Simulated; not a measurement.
# I2Ni2Eu4, PBE: a self-consistent calculation at fixed positions

Program: an electronic-structure code (development build), plane waves with its own PAW datasets. The cell is a known structure type with other elements put in, at an estimated volume. It was generated, and needn't be a real material.

## Input

Lengths are in Å, energies in eV and positions fractional. Keys for the starting density, mixing and convergence are left out.

```yaml
crystal:
  lattice:
    - [0.0, 7.58662429, 0.0]
    - [4.38014214, 0.0, 0.0]
    - [0.0, -2.5288741, 7.59619224]
  atoms:
    - { symbol: I, position: [0.0, 0.0, 0.0], spin: 0.0 }
    - { symbol: I, position: [0.5, 0.5, 0.0], spin: 0.0 }
    - { symbol: Ni, position: [0.0, 0.5, 0.5], spin: 2.0 }
    - { symbol: Ni, position: [0.5, 0.0, 0.5], spin: 2.0 }
    - { symbol: Eu, position: [0.23266, 0.0, 0.69798], spin: 7.0 }
    - { symbol: Eu, position: [0.73266, 0.5, 0.69798], spin: 7.0 }
    - { symbol: Eu, position: [0.26734, 0.5, 0.30202], spin: 7.0 }
    - { symbol: Eu, position: [0.76734, 0.0, 0.30202], spin: 7.0 }
kpoints:
  mp_grid: { grid: [3, 4, 3], shift: [0.0, 0.0, 0.0] }
magnetization:
  spin_polarized: true
scf:
  occupations: { method: methfessel_paxton, width: 0.015 }
hamiltonian:
  pseudopotentials: { kind: paw }
  xc: pbe
basis:
  ecutwfc: 420
```

## Result

- Free energy: -61776.2453 eV per cell, -7722.0307 eV per atom (its zero depends on the PAW datasets)
- Energy extrapolated to zero smearing: -61776.2453 eV per cell
- Valence electrons: 138
- k-points at the start of the run: 15
- Spin: collinear
- Total spin moment of the cell: about 29.2 μB

Electrons near each atom are the smooth valence density's integral over a sphere (radii in Å: I 1.40, Ni 1.38, Eu 1.40). The spheres may overlap, only waves up to 11 Å⁻¹ are summed, and the values aren't ionic charges. The spin moments are the program's own, from other spheres that don't overlap.

| Atom | Electrons | Spin moment, μB |
|---|---|---|
| I 1 | 15.14 | 0.01 |
| I 2 | 15.14 | 0.01 |
| Ni 3 | 17.45 | -0.14 |
| Ni 4 | 17.45 | -0.14 |
| Eu 5 | 14.79 | 6.83 |
| Eu 6 | 14.79 | 6.83 |
| Eu 7 | 14.79 | 6.83 |
| Eu 8 | 14.79 | 6.83 |

Long-wave Fourier components of the smooth valence density, as its integral over the cell times exp(-iG·r), in electrons:

| h k l | d, Å | Re | Im |
|---|---|---|---|
| 0 0 1 | 7.596 | -23.2 | 0.00 |
| 0 0 2 | 3.798 | 17.5 | 0.00 |
| 1 1 0 | 3.742 | -1.08 | 0.00 |
| 1 -1 0 | 3.742 | -1.08 | 0.00 |
| 2 0 -1 | 3.742 | -1.09 | 0.00 |
| 1 1 -1 | 3.599 | 9.18 | 0.00 |
| 1 -1 -1 | 3.599 | 9.18 | 0.00 |
| 2 0 0 | 3.599 | 9.20 | 0.00 |
| 1 1 1 | 3.158 | 85.9 | 0.00 |
| 1 -1 1 | 3.158 | 85.9 | 0.00 |
| 2 0 -2 | 3.157 | 85.9 | 0.00 |
| 1 1 -2 | 2.916 | 12.5 | 0.00 |
| 1 -1 -2 | 2.916 | 12.5 | 0.00 |
| 2 0 1 | 2.916 | 12.5 | 0.00 |

This state isn't known to be the ground state.
